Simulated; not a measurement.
# Cu2V2O8, PBE +U: a self-consistent calculation at fixed positions

Program: an electronic-structure code (development build), plane waves with its own PAW datasets. The cell is a known structure type with other elements put in, at an estimated volume. It was generated, and needn't be a real material.

## Input

Lengths are in Å, energies in eV and positions fractional. Keys for the starting density, mixing and convergence are left out.

```yaml
crystal:
  lattice:
    - [4.62616933, 0.0, 0.0]
    - [0.0, 5.64516191, 0.0]
    - [-0.04437723, 0.0, 4.8802231]
  atoms:
    - { symbol: Cu, position: [0.0, 0.185, 0.25], spin: 2.97 }
    - { symbol: Cu, position: [0.0, 0.815, 0.75], spin: 2.97 }
    - { symbol: V, position: [0.5, 0.67338, 0.25], spin: 0.63 }
    - { symbol: V, position: [0.5, 0.32662, 0.75], spin: -0.63 }
    - { symbol: O, position: [0.2179, 0.8928, 0.0646] }
    - { symbol: O, position: [0.7821, 0.8928, 0.4354] }
    - { symbol: O, position: [0.7821, 0.1072, 0.9354] }
    - { symbol: O, position: [0.2179, 0.1072, 0.5646] }
    - { symbol: O, position: [0.2551, 0.3772, 0.1021] }
    - { symbol: O, position: [0.7449, 0.3772, 0.3979] }
    - { symbol: O, position: [0.7449, 0.6228, 0.8979] }
    - { symbol: O, position: [0.2551, 0.6228, 0.6021] }
kpoints:
  mp_grid: { grid: [4, 3, 4], shift: [0.0, 0.5, 0.5] }
magnetization:
  spin_polarized: true
scf:
  occupations: { method: fermi_dirac }
  lower_state_search: "off"
hamiltonian:
  pseudopotentials: { kind: paw }
  xc: pbe
  hubbard:
    projectors: all-electron-ortho-atomic
    sites:
      - { species: Cu, l: d, u_eff: 1.25 }
      - { species: V, l: d, u_eff: 2.11 }
basis:
  ecutwfc: 420
```

## Result

- Free energy: -23601.4697 eV per cell, -1966.7891 eV per atom (its zero depends on the PAW datasets)
- Valence electrons: 112
- Spin: collinear
- Total spin moment of the cell: about 0.0 μB

Electrons near each atom are the smooth valence density's integral over a sphere (radii in Å: Cu 1.40, V 1.40, O 0.95). The spheres may overlap, only waves up to 11 Å⁻¹ are summed, and the values aren't ionic charges. The spin moments are the program's own, from other spheres that don't overlap.

| Atom | Electrons | Spin moment, μB |
|---|---|---|
| Cu 1 | 20.06 | 0.39 |
| Cu 2 | 20.05 | -0.21 |
| V 3 | 12.22 | -0.55 |
| V 4 | 12.22 | -0.57 |
| O 5 | 5.55 | 0.14 |
| O 6 | 5.55 | 0.14 |
| O 7 | 5.55 | 0.15 |
| O 8 | 5.55 | 0.15 |
| O 9 | 5.62 | 0.19 |
| O 10 | 5.62 | 0.19 |
| O 11 | 5.63 | 0.10 |
| O 12 | 5.63 | 0.10 |

Long-wave Fourier components of the smooth valence density, as its integral over the cell times exp(-iG·r), in electrons:

| h k l | d, Å | Re | Im |
|---|---|---|---|
| 0 1 0 | 5.645 | 4.93 | 0.00 |
| 1 0 0 | 4.626 | 16.2 | 0.00 |
| 0 1 1 | 3.692 | -15.6 | 0.00 |
| 0 1 -1 | 3.692 | 15.6 | 0.00 |
| 1 1 0 | 3.578 | 24.0 | 0.00 |
| 1 -1 0 | 3.578 | 24.0 | 0.00 |
| 1 1 -1 | 2.895 | 38.7 | 0.00 |
| 1 -1 -1 | 2.895 | -38.7 | 0.00 |
| 1 1 1 | 2.876 | -38.5 | -0.01 |
| 1 -1 1 | 2.876 | 38.5 | -0.01 |
| 0 2 0 | 2.823 | -23.7 | 0.00 |
| 0 2 1 | 2.443 | -15.4 | 0.00 |
| 0 2 -1 | 2.443 | 15.4 | 0.00 |
| 0 0 2 | 2.440 | -25.0 | 0.00 |

This state isn't known to be the ground state.
